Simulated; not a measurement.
# CoMnO2, PBE: a self-consistent calculation at fixed positions

Program: an electronic-structure code (development build), plane waves with its own PAW datasets. The cell is a known structure type with other elements put in, at an estimated volume. It was generated, and needn't be a real material.

## Input

Lengths are in Å, energies in eV and positions fractional. Keys for the starting density, mixing and convergence are left out.

```yaml
crystal:
  lattice:
    - [0.0, 2.866055, 0.0]
    - [2.747796, -1.433028, 0.0]
    - [1.47746, 0.0, -5.672037]
  atoms:
    - { symbol: Co, position: [0.5, 0.0, 0.5] }
    - { symbol: Mn, position: [0.0, 0.0, 0.0] }
    - { symbol: O, position: [0.416, 0.832, 0.857] }
    - { symbol: O, position: [0.584, 0.168, 0.143] }
kpoints:
  mp_grid: { grid: [7, 7, 3], shift: [0.0, 0.0, 0.0] }
magnetization:
  spin_polarized: false
scf:
  occupations: { method: cold, width: 0.2736 }
  lower_state_search: "off"
hamiltonian:
  pseudopotentials: { kind: paw }
  xc: pbe
basis:
  ecutwfc: 420
```

## Result

- Free energy: -10156.4658 eV per cell, -2539.1164 eV per atom (its zero depends on the PAW datasets)
- Energy extrapolated to zero smearing: -10156.4838 eV per cell
- Valence electrons: 44
- k-points at the start of the run: 44
- Spin: not polarised

Electrons near each atom are the smooth valence density's integral over a sphere (radii in Å: Co 1.39, Mn 1.40, O 0.95). The spheres may overlap, only waves up to 11 Å⁻¹ are summed, and the values aren't ionic charges.

| Atom | Electrons |
|---|---|
| Co 1 | 16.31 |
| Mn 2 | 16.46 |
| O 3 | 5.81 |
| O 4 | 5.81 |

Long-wave Fourier components of the smooth valence density, as its integral over the cell times exp(-iG·r), in electrons:

| h k l | d, Å | Re | Im |
|---|---|---|---|
| 0 0 1 | 5.672 | 4.66 | 0.00 |
| 0 0 2 | 2.836 | 20.3 | 0.00 |
| 0 1 1 | 2.681 | -5.20 | 0.00 |
| 0 1 0 | 2.659 | 25.3 | 0.00 |
| 1 0 0 | 2.523 | -8.86 | 0.00 |
| 1 -1 0 | 2.523 | -8.86 | 0.00 |
| 1 0 1 | 2.415 | 18.8 | 0.00 |
| 1 -1 -1 | 2.415 | 18.8 | 0.00 |
| 0 1 2 | 2.242 | 12.2 | 0.00 |
| 1 0 -1 | 2.209 | 12.3 | 0.00 |
| 1 -1 1 | 2.209 | 12.3 | 0.00 |
| 0 1 -1 | 2.204 | 4.61 | 0.00 |
| 1 0 2 | 2.008 | 1.99 | 0.00 |
| 1 -1 -2 | 2.008 | 1.99 | 0.00 |

This state isn't known to be the ground state.
